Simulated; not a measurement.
# Rh2Be2Ca2, a composed functional: a self-consistent calculation at fixed positions

Program: an electronic-structure code (development build), plane waves with its own PAW datasets. The cell is a known structure type with other elements put in, at an estimated volume. It was generated, and needn't be a real material.

## Input

Lengths are in Å, energies in eV and positions fractional. Keys for the starting density, mixing and convergence are left out.

```yaml
crystal:
  lattice:
    - [3.85558975, 0.0, 0.0]
    - [-1.92779438, 3.33903902, 0.0]
    - [0.0, 0.0, 8.67135416]
  atoms:
    - { symbol: Rh, position: [0.3333, 0.6667, 0.25], spin: 1.0 }
    - { symbol: Rh, position: [0.6666, 0.3333, 0.75], spin: 1.0 }
    - { symbol: Be, position: [0.3333, 0.6667, 0.75] }
    - { symbol: Be, position: [0.6666, 0.3333, 0.25] }
    - { symbol: Ca, position: [0.0, 0.0, 0.0] }
    - { symbol: Ca, position: [0.0, 0.0, 0.5] }
kpoints:
  mp_grid: { grid: [3, 3, 1], shift: [0, 0, 0] }
magnetization:
  spin_polarized: true
scf:
  occupations: { method: fermi_dirac }
hamiltonian:
  pseudopotentials: { kind: paw }
  xc: { preset: r2scan0, exx: 0.309 }
basis:
  ecutwfc: 500
```

## Result

The hybrid ran on the mesh above. Its free energy and density were then corrected to a 5×5×2 mesh, by adding the change that an r2SCAN run showed between the two meshes.

- Free energy: -16658.8403 eV per cell, -2776.4734 eV per atom (its zero depends on the PAW datasets)
- Valence electrons: 58
- k-points at the start of the run: 4
- Spin: collinear, with every site's spin moment under 0.01 μB

Electrons near each atom are the smooth valence density's integral over a sphere (radii in Å: Rh 1.40, Be 1.31, Ca 1.40). The spheres may overlap, only waves up to 11 Å⁻¹ are summed, and the values aren't ionic charges.

| Atom | Electrons |
|---|---|
| Rh 1 | 16.45 |
| Rh 2 | 16.45 |
| Be 3 | 2.17 |
| Be 4 | 2.17 |
| Ca 5 | 8.41 |
| Ca 6 | 8.41 |

Long-wave Fourier components of the smooth valence density, as its integral over the cell times exp(-iG·r), in electrons:

| h k l | d, Å | Re | Im |
|---|---|---|---|
| 0 0 2 | 4.336 | -15.1 | 0.00 |
| 0 1 0 | 3.339 | -0.33 | 0.00 |
| 1 0 0 | 3.339 | -0.33 | 0.00 |
| 1 -1 0 | 3.339 | -0.33 | 0.00 |
| 0 1 1 | 3.116 | 18.2 | 0.00 |
| 0 1 -1 | 3.116 | -18.2 | 0.00 |
| 1 0 1 | 3.116 | -18.2 | -0.01 |
| 1 0 -1 | 3.116 | 18.2 | 0.01 |
| 1 -1 1 | 3.116 | 18.2 | 0.01 |
| 1 -1 -1 | 3.116 | -18.2 | -0.01 |
| 0 1 2 | 2.646 | 19.9 | 0.00 |
| 0 1 -2 | 2.646 | 19.9 | 0.00 |
| 1 0 2 | 2.646 | 19.9 | 0.00 |
| 1 0 -2 | 2.646 | 19.9 | 0.00 |

This state isn't known to be the ground state.
